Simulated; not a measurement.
# Be14, r2SCAN: a self-consistent calculation at fixed positions

Program: an electronic-structure code (development build), plane waves with its own PAW datasets. The cell is a slab in vacuum. It was generated, and needn't be a real material.

## Input

Lengths are in Å, energies in eV and positions fractional. Keys for the starting density, mixing and convergence are left out.

```yaml
crystal:
  lattice:
    - [2.334663, 0.0, 0.0]
    - [1.168098, 2.020792, 0.0]
    - [0.0, 0.0, 37.308193]
  atoms:
    - { symbol: Be, position: [0.604476, 0.610347, 0.021648] }
    - { symbol: Be, position: [0.663714, 0.561329, 0.120203] }
    - { symbol: Be, position: [0.644462, 0.656406, 0.22028] }
    - { symbol: Be, position: [0.563481, 0.758415, 0.318679] }
    - { symbol: Be, position: [0.665491, 0.684036, 0.423116] }
    - { symbol: Be, position: [0.632837, 0.687963, 0.512007] }
    - { symbol: Be, position: [0.709342, 0.731018, 0.608614] }
    - { symbol: Be, position: [0.409753, 0.328043, 0.072856] }
    - { symbol: Be, position: [0.232836, 0.420097, 0.176089] }
    - { symbol: Be, position: [0.284205, 0.329602, 0.269827] }
    - { symbol: Be, position: [0.458868, 0.313284, 0.375241] }
    - { symbol: Be, position: [0.212559, 0.567812, 0.469012] }
    - { symbol: Be, position: [0.322356, 0.27623, 0.563173] }
    - { symbol: Be, position: [0.330702, 0.381537, 0.66783] }
kpoints:
  mp_grid: { grid: [9, 9, 1], shift: [0.0, 0.0, 0.0] }
magnetization:
  spin_polarized: false
scf:
  occupations: { method: fermi_dirac }
  lower_state_search: "off"
hamiltonian:
  pseudopotentials: { kind: paw }
  xc: r2scan
basis:
  ecutwfc: 500
```

## Result

- Free energy: -1303.6500 eV per cell, -93.1179 eV per atom (its zero depends on the PAW datasets)
- Energy extrapolated to zero smearing: -1303.5975 eV per cell
- Valence electrons: 28
- k-points at the start of the run: 41
- Spin: not polarised

Electrons near each atom are the smooth valence density's integral over a sphere (radii in Å: Be 1.31). The spheres may overlap, only waves up to 11 Å⁻¹ are summed, and the values aren't ionic charges.

| Atom | Electrons |
|---|---|
| Be 1 | 1.87 |
| Be 2 | 2.11 |
| Be 3 | 2.32 |
| Be 4 | 2.06 |
| Be 5 | 2.31 |
| Be 6 | 2.32 |
| Be 7 | 2.12 |
| Be 8 | 2.20 |
| Be 9 | 2.20 |
| Be 10 | 2.19 |
| Be 11 | 2.09 |
| Be 12 | 2.45 |
| Be 13 | 2.25 |
| Be 14 | 1.75 |

Long-wave Fourier components of the smooth valence density, as its integral over the cell times exp(-iG·r), in electrons:

| h k l | d, Å | Re | Im |
|---|---|---|---|
| 0 0 1 | 37.308 | -6.06 | -8.81 |
| 0 0 2 | 18.654 | 2.64 | -5.26 |
| 0 0 3 | 12.436 | 0.26 | -0.28 |
| 0 0 4 | 9.327 | -0.54 | -1.06 |
| 0 0 5 | 7.462 | 0.39 | -2.62 |
| 0 0 6 | 6.218 | 0.26 | -0.54 |
| 0 0 7 | 5.330 | -0.34 | -0.39 |
| 0 0 8 | 4.663 | -0.52 | -0.60 |
| 0 0 9 | 4.145 | 0.51 | -0.40 |
| 0 0 10 | 3.731 | 1.03 | 0.52 |
| 0 0 11 | 3.392 | -0.52 | -1.40 |
| 0 0 12 | 3.109 | 0.58 | -0.73 |
| 0 0 13 | 2.870 | -0.25 | 0.14 |
| 0 0 14 | 2.665 | -0.47 | -0.55 |

This state isn't known to be the ground state.
